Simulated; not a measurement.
# Pd2Si2Li, a composed functional: a self-consistent calculation at fixed positions

Program: an electronic-structure code (development build), plane waves with its own PAW datasets. The cell is a known structure type with other elements put in, at an estimated volume. It was generated, and needn't be a real material.

## Input

Lengths are in Å, energies in eV and positions fractional. Keys for the starting density, mixing and convergence are left out.

```yaml
crystal:
  lattice:
    - [0.0, 3.84984703, 0.0]
    - [3.84984703, 0.0, 0.0]
    - [1.92492401, 1.92492401, -4.63695269]
  atoms:
    - { symbol: Pd, position: [0.75, 0.25, 0.5] }
    - { symbol: Pd, position: [0.25, 0.75, 0.5] }
    - { symbol: Si, position: [0.375, 0.375, 0.25] }
    - { symbol: Si, position: [0.625, 0.625, 0.75] }
    - { symbol: Li, position: [0.0, 0.0, 0.0] }
kpoints:
  mp_grid: { grid: [5, 5, 4], shift: [0.5, 0.5, 0.0] }
magnetization:
  spin_polarized: false
scf:
  occupations: { method: fermi_dirac }
  lower_state_search: "off"
hamiltonian:
  pseudopotentials: { kind: paw }
  xc: { exchange: r2scan, correlation: pbesol }
basis:
  ecutwfc: 500
```

## Result

- Free energy: -15477.0808 eV per cell, -3095.4162 eV per atom (its zero depends on the PAW datasets)
- Energy extrapolated to zero smearing: -15477.0524 eV per cell
- Valence electrons: 47
- k-points at the start of the run: 33
- Spin: not polarised

Electrons near each atom are the smooth valence density's integral over a sphere (radii in Å: Pd 1.40, Si 1.40, Li 1.40). The spheres may overlap, only waves up to 11 Å⁻¹ are summed, and the values aren't ionic charges.

| Atom | Electrons |
|---|---|
| Pd 1 | 18.07 |
| Pd 2 | 18.07 |
| Si 3 | 4.37 |
| Si 4 | 4.37 |
| Li 5 | 2.67 |

Long-wave Fourier components of the smooth valence density, as its integral over the cell times exp(-iG·r), in electrons:

| h k l | d, Å | Re | Im |
|---|---|---|---|
| 0 0 1 | 4.637 | -27.3 | 0.00 |
| 0 1 0 | 3.556 | -0.31 | 0.00 |
| 1 0 0 | 3.556 | -0.31 | 0.00 |
| 0 1 1 | 3.556 | -0.31 | 0.00 |
| 1 0 1 | 3.556 | -0.31 | 0.00 |
| 1 1 1 | 2.722 | -18.1 | 0.00 |
| 1 -1 0 | 2.722 | -18.1 | 0.00 |
| 0 1 -1 | 2.410 | 2.25 | 0.00 |
| 0 1 2 | 2.410 | 2.24 | 0.00 |
| 1 0 2 | 2.410 | 2.24 | 0.00 |
| 1 0 -1 | 2.410 | 2.25 | 0.00 |
| 1 1 0 | 2.348 | 19.9 | 0.00 |
| 1 -1 1 | 2.348 | 19.9 | 0.00 |
| 1 -1 -1 | 2.348 | 19.9 | 0.00 |

This state isn't known to be the ground state.
